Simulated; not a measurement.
# Sc3IrC4, PBE: a self-consistent calculation at fixed positions

Program: an electronic-structure code (development build), plane waves with its own PAW datasets. The cell is a known structure type with other elements put in, then strained and with its atoms displaced. It was generated, and needn't be a real material.

## Input

Lengths are in Å, energies in eV and positions fractional. Keys for the starting density, mixing and convergence are left out.

```yaml
crystal:
  lattice:
    - [0.050812, 4.521818, -0.08353]
    - [3.331287, 0.037741, 0.056521]
    - [1.586089, 2.394993, -6.079317]
  atoms:
    - { symbol: Sc, position: [0.557327, 0.032976, 0.978028] }
    - { symbol: Sc, position: [0.184452, 0.183528, 0.625755] }
    - { symbol: Sc, position: [0.812064, 0.81771, 0.379305] }
    - { symbol: Ir, position: [0.020331, 0.482931, 0.977603] }
    - { symbol: C, position: [0.511363, 0.409007, 0.241743] }
    - { symbol: C, position: [0.16552, 0.315184, 0.279522] }
    - { symbol: C, position: [0.485382, 0.638522, 0.739796] }
    - { symbol: C, position: [0.794572, 0.605014, 0.772715] }
kpoints:
  mp_grid: { grid: [4, 6, 3], shift: [0.0, 0.0, 0.5] }
magnetization:
  spin_polarized: false
scf:
  occupations: { method: fermi_dirac, width: 0.06 }
  lower_state_search: "off"
hamiltonian:
  pseudopotentials: { kind: paw }
  xc: pbe
basis:
  ecutwfc: 420
```

## Result

- Free energy: -19348.4576 eV per cell, -2418.5572 eV per atom (its zero depends on the PAW datasets)
- Energy extrapolated to zero smearing: -19348.4411 eV per cell
- Valence electrons: 66
- k-points at the start of the run: 38
- Spin: not polarised

Electrons near each atom are the smooth valence density's integral over a sphere (radii in Å: Sc 1.40, Ir 1.40, C 1.06). The spheres may overlap, only waves up to 11 Å⁻¹ are summed, and the values aren't ionic charges.

| Atom | Electrons |
|---|---|
| Sc 1 | 10.28 |
| Sc 2 | 9.99 |
| Sc 3 | 9.92 |
| Ir 4 | 16.48 |
| C 5 | 3.96 |
| C 6 | 4.01 |
| C 7 | 4.11 |
| C 8 | 4.33 |

Long-wave Fourier components of the smooth valence density, as its integral over the cell times exp(-iG·r), in electrons:

| h k l | d, Å | Re | Im |
|---|---|---|---|
| 0 0 1 | 6.060 | 10.3 | 3.60 |
| 1 0 1 | 4.287 | 5.77 | 2.22 |
| 1 0 0 | 4.182 | 7.75 | 1.55 |
| 0 1 0 | 3.239 | -5.12 | -2.80 |
| 0 1 1 | 3.182 | -5.92 | -3.21 |
| 1 0 2 | 3.070 | -5.19 | 3.37 |
| 0 0 2 | 3.030 | 6.92 | 5.61 |
| 1 0 -1 | 2.956 | -3.98 | 1.32 |
| 1 1 1 | 2.711 | 1.08 | 1.24 |
| 1 -1 0 | 2.651 | 2.15 | 3.23 |
| 0 1 -1 | 2.614 | -7.97 | -0.97 |
| 0 1 2 | 2.526 | -6.41 | -2.73 |
| 1 1 0 | 2.480 | -20.0 | 1.11 |
| 1 -1 1 | 2.474 | -20.2 | -0.72 |

This state isn't known to be the ground state.
